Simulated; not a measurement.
# B8Os6Sc2, a composed functional: a self-consistent calculation at fixed positions

Program: an electronic-structure code (development build), plane waves with its own PAW datasets. The cell is strained, with displaced atoms. It was generated, and needn't be a real material.

## Input

Lengths are in Å, energies in eV and positions fractional. Keys for the starting density, mixing and convergence are left out.

```yaml
crystal:
  lattice:
    - [3.068013, -0.002453, 0.034003]
    - [1.538911, -5.837727, -0.043273]
    - [-0.113165, -0.100337, -10.144542]
  atoms:
    - { symbol: B, position: [0.669757, 0.695538, 0.742956] }
    - { symbol: B, position: [0.361022, 0.284471, 0.260637] }
    - { symbol: Os, position: [0.174743, 0.610636, 0.386621] }
    - { symbol: Os, position: [0.753805, 0.430416, 0.893494] }
    - { symbol: Os, position: [0.780672, 0.396295, 0.607079] }
    - { symbol: Os, position: [0.170535, 0.608156, 0.094891] }
    - { symbol: B, position: [0.403321, 0.253713, 0.745558] }
    - { symbol: B, position: [0.63917, 0.739824, 0.234705] }
    - { symbol: Sc, position: [0.480722, 0.009155, 0.992578] }
    - { symbol: Sc, position: [0.491831, 0.003678, 0.497466] }
    - { symbol: B, position: [0.182784, 0.691294, 0.893885] }
    - { symbol: B, position: [0.844037, 0.304025, 0.395521] }
    - { symbol: B, position: [0.890127, 0.301101, 0.108178] }
    - { symbol: B, position: [0.132603, 0.682346, 0.612812] }
    - { symbol: Os, position: [0.004445, 0.994164, 0.744173] }
    - { symbol: Os, position: [0.997502, 0.023139, 0.244393] }
kpoints:
  mp_grid: { grid: [6, 3, 2], shift: [0.0, 0.0, 0.5] }
magnetization:
  spin_polarized: false
scf:
  occupations: { method: fermi_dirac }
  lower_state_search: "off"
hamiltonian:
  pseudopotentials: { kind: paw }
  xc: { exchange: r2scan, correlation: pbesol }
basis:
  ecutwfc: 500
```

## Result

- Free energy: -74013.7511 eV per cell, -4625.8594 eV per atom (its zero depends on the PAW datasets)
- Energy extrapolated to zero smearing: -74013.6785 eV per cell
- Valence electrons: 142
- k-points at the start of the run: 18
- Spin: not polarised

Electrons near each atom are the smooth valence density's integral over a sphere (radii in Å: B 1.15, Os 1.40, Sc 1.40). The spheres may overlap, only waves up to 11 Å⁻¹ are summed, and the values aren't ionic charges.

| Atom | Electrons |
|---|---|
| B 1 | 3.08 |
| B 2 | 3.04 |
| Os 3 | 15.02 |
| Os 4 | 15.26 |
| Os 5 | 15.22 |
| Os 6 | 15.19 |
| B 7 | 3.23 |
| B 8 | 3.13 |
| Sc 9 | 9.63 |
| Sc 10 | 9.65 |
| B 11 | 3.28 |
| B 12 | 3.00 |
| B 13 | 3.01 |
| B 14 | 3.00 |
| Os 15 | 15.28 |
| Os 16 | 15.36 |

Long-wave Fourier components of the smooth valence density, as its integral over the cell times exp(-iG·r), in electrons:

| h k l | d, Å | Re | Im |
|---|---|---|---|
| 0 0 1 | 10.141 | 0.98 | 0.84 |
| 0 1 0 | 5.836 | -3.64 | 0.86 |
| 0 1 1 | 5.103 | 9.01 | 0.86 |
| 0 0 2 | 5.071 | -2.86 | -0.51 |
| 0 1 -1 | 5.014 | -12.6 | 3.87 |
| 0 1 2 | 3.866 | -17.4 | -0.57 |
| 0 1 -2 | 3.790 | -13.0 | 3.78 |
| 0 0 3 | 3.380 | 3.61 | 0.35 |
| 1 1 0 | 2.968 | 16.3 | -0.20 |
| 1 0 0 | 2.965 | 15.9 | 0.93 |
| 0 1 3 | 2.951 | 13.7 | -0.04 |
| 0 2 0 | 2.918 | 32.3 | -5.65 |
| 0 1 -3 | 2.900 | -17.5 | 1.39 |
| 1 0 -1 | 2.867 | 16.8 | 3.21 |

This state isn't known to be the ground state.
